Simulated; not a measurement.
# SbTa, PBEsol: a self-consistent calculation at fixed positions

Program: an electronic-structure code (development build), plane waves with its own PAW datasets. The cell is a known structure type with other elements put in, at an estimated volume, with no exact symmetry. It was generated, and needn't be a real material.

## Input

Lengths are in Å, energies in eV and positions fractional. Keys for the starting density, mixing and convergence are left out.

```yaml
crystal:
  lattice:
    - [3.58451359, -0.07984933, -0.11664854]
    - [-0.07984933, 3.68363607, -0.10012511]
    - [-0.11664854, -0.10012511, 3.5249953]
  atoms:
    - { symbol: Sb, position: [0.993143, 0.99948, 0.990336] }
    - { symbol: Ta, position: [0.497318, 0.496641, 0.541809] }
kpoints:
  mp_grid: { grid: [5, 5, 5], shift: [0.0, 0.0, 0.0] }
magnetization:
  spin_polarized: false
scf:
  occupations: { method: fermi_dirac }
  lower_state_search: "off"
hamiltonian:
  pseudopotentials: { kind: paw }
  xc: pbesol
basis:
  ecutwfc: 420
```

## Result

- Free energy: -16213.7425 eV per cell, -8106.8713 eV per atom (its zero depends on the PAW datasets)
- Energy extrapolated to zero smearing: -16213.7130 eV per cell
- Valence electrons: 28
- k-points at the start of the run: 63
- Spin: not polarised

Electrons near each atom are the smooth valence density's integral over a sphere (radii in Å: Sb 1.40, Ta 1.40). The spheres may overlap, only waves up to 11 Å⁻¹ are summed, and the values aren't ionic charges.

| Atom | Electrons |
|---|---|
| Sb 1 | 13.18 |
| Ta 2 | 10.89 |

Long-wave Fourier components of the smooth valence density, as its integral over the cell times exp(-iG·r), in electrons:

| h k l | d, Å | Re | Im |
|---|---|---|---|
| 0 1 0 | 3.676 | 2.31 | -0.14 |
| 1 0 0 | 3.576 | 2.32 | 0.31 |
| 0 0 1 | 3.515 | 2.59 | 2.64 |
| 1 -1 0 | 2.625 | 13.3 | 0.29 |
| 0 1 -1 | 2.617 | 13.0 | 1.09 |
| 1 0 -1 | 2.596 | 12.9 | 1.35 |
| 1 1 0 | 2.505 | 12.5 | 0.53 |
| 0 1 1 | 2.470 | 12.1 | -0.72 |
| 1 0 1 | 2.426 | 11.8 | -0.42 |
| 1 1 -1 | 2.129 | 2.60 | -1.22 |
| 1 -1 -1 | 2.112 | 2.55 | -1.10 |
| 1 -1 1 | 2.095 | 2.52 | 1.60 |
| 1 1 1 | 1.962 | 2.45 | 1.31 |
| 0 2 0 | 1.838 | 8.15 | 0.17 |

This state isn't known to be the ground state.
